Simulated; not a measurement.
# Te6B2, RPBE: a self-consistent calculation at fixed positions

Program: an electronic-structure code (development build), plane waves with its own PAW datasets. The cell is a known structure type with other elements put in, at an estimated volume, with no exact symmetry. It was generated, and needn't be a real material.

## Input

Lengths are in Å, energies in eV and positions fractional. Keys for the starting density, mixing and convergence are left out.

```yaml
crystal:
  lattice:
    - [6.74379333, 0.04891625, 0.06376947]
    - [-3.32953471, 5.5659331, 0.01439567]
    - [0.06832898, 0.05726143, 7.16422204]
  atoms:
    - { symbol: Te, position: [0.331451, 0.009017, 0.26426] }
    - { symbol: Te, position: [0.311669, 0.317882, 0.739632] }
    - { symbol: Te, position: [0.965369, 0.306935, 0.295747] }
    - { symbol: Te, position: [0.680715, 0.997067, 0.754313] }
    - { symbol: Te, position: [0.665576, 0.652873, 0.243217] }
    - { symbol: Te, position: [0.987623, 0.672599, 0.762276] }
    - { symbol: B, position: [0.336305, 0.654648, 0.247741] }
    - { symbol: B, position: [0.632923, 0.332642, 0.757797] }
kpoints:
  mp_grid: { grid: [3, 3, 3], shift: [0.0, 0.5, 0.5] }
magnetization:
  spin_polarized: false
scf:
  occupations: { method: fermi_dirac, width: 0.0174 }
  lower_state_search: "off"
hamiltonian:
  pseudopotentials: { kind: paw }
  xc: rpbe
basis:
  ecutwfc: 420
```

## Result

- Free energy: -42241.9892 eV per cell, -5280.2486 eV per atom (its zero depends on the PAW datasets)
- Energy extrapolated to zero smearing: -42241.9858 eV per cell
- Valence electrons: 102
- k-points at the start of the run: 14
- Spin: not polarised

Electrons near each atom are the smooth valence density's integral over a sphere (radii in Å: Te 1.40, B 1.15). The spheres may overlap, only waves up to 11 Å⁻¹ are summed, and the values aren't ionic charges.

| Atom | Electrons |
|---|---|
| Te 1 | 13.93 |
| Te 2 | 14.03 |
| Te 3 | 13.89 |
| Te 4 | 13.91 |
| Te 5 | 13.96 |
| Te 6 | 13.94 |
| B 7 | 2.48 |
| B 8 | 2.59 |

Long-wave Fourier components of the smooth valence density, as its integral over the cell times exp(-iG·r), in electrons:

| h k l | d, Å | Re | Im |
|---|---|---|---|
| 0 0 1 | 7.163 | -3.99 | 0.58 |
| 1 0 0 | 5.811 | -0.45 | 3.31 |
| 1 -1 0 | 5.737 | 1.10 | -1.51 |
| 0 1 0 | 5.589 | 0.11 | -2.51 |
| 1 0 1 | 4.568 | -3.69 | 4.61 |
| 1 -1 1 | 4.495 | 2.83 | -0.46 |
| 1 -1 -1 | 4.461 | 0.25 | -4.76 |
| 1 0 -1 | 4.459 | -0.50 | -0.94 |
| 0 1 1 | 4.441 | 1.90 | 5.71 |
| 0 1 -1 | 4.372 | -1.91 | 4.62 |
| 0 0 2 | 3.581 | -64.9 | 7.71 |
| 2 -1 0 | 3.371 | -28.3 | -1.75 |
| 1 1 0 | 3.282 | -24.8 | -2.33 |
| 1 -2 0 | 3.241 | -27.9 | 1.08 |

This state isn't known to be the ground state.
